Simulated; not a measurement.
# Re, r2SCAN: a self-consistent calculation at fixed positions

Program: an electronic-structure code (development build), plane waves with its own PAW datasets. The system is an isolated atom, molecule or cluster in a periodic box.

## Input

Lengths are in Å, energies in eV and positions fractional. Keys for the starting density, mixing and convergence are left out.

```yaml
crystal:
  lattice:
    - [8.371152, 0.0, 0.0]
    - [0.0, 8.371152, 0.0]
    - [0.0, 0.0, 8.371152]
  atoms:
    - { symbol: Re, position: [0.5, 0.5, 0.5], spin: 5.0 }
kpoints:
  mp_grid: { grid: [1, 1, 1], shift: [0.0, 0.0, 0.0] }
magnetization:
  spin_polarized: true
scf:
  occupations: { method: gaussian, width: 0.0343 }
hamiltonian:
  pseudopotentials: { kind: paw }
  xc: r2scan
basis:
  ecutwfc: 500
```

## Result

- Free energy: -10873.3086 eV per cell, -10873.3086 eV per atom (its zero depends on the PAW datasets)
- Energy extrapolated to zero smearing: -10873.3086 eV per cell
- Valence electrons: 15
- k-points at the start of the run: 1
- Spin: collinear
- Total spin moment of the cell: about 5.0 μB

Electrons near each atom are the smooth valence density's integral over a sphere (radii in Å: Re 1.40). The spheres may overlap, only waves up to 11 Å⁻¹ are summed, and the values aren't ionic charges. The spin moments are the program's own, from other spheres that don't overlap.

| Atom | Electrons | Spin moment, μB |
|---|---|---|
| Re 1 | 12.92 | 5.01 |

Long-wave Fourier components of the smooth valence density, as its integral over the cell times exp(-iG·r), in electrons:

| h k l | d, Å | Re | Im |
|---|---|---|---|
| 0 0 1 | 8.371 | -13.6 | 0.00 |
| 0 1 0 | 8.371 | -13.6 | 0.00 |
| 1 0 0 | 8.371 | -13.6 | 0.00 |
| 0 1 1 | 5.919 | 12.5 | 0.00 |
| 0 1 -1 | 5.919 | 12.5 | 0.00 |
| 1 0 1 | 5.919 | 12.5 | 0.00 |
| 1 0 -1 | 5.919 | 12.5 | 0.00 |
| 1 1 0 | 5.919 | 12.5 | 0.00 |
| 1 -1 0 | 5.919 | 12.5 | 0.00 |
| 1 1 1 | 4.833 | -11.5 | 0.00 |
| 1 1 -1 | 4.833 | -11.5 | 0.00 |
| 1 -1 1 | 4.833 | -11.5 | 0.00 |
| 1 -1 -1 | 4.833 | -11.5 | 0.00 |
| 0 0 2 | 4.186 | 10.7 | 0.00 |

This state isn't known to be the ground state.
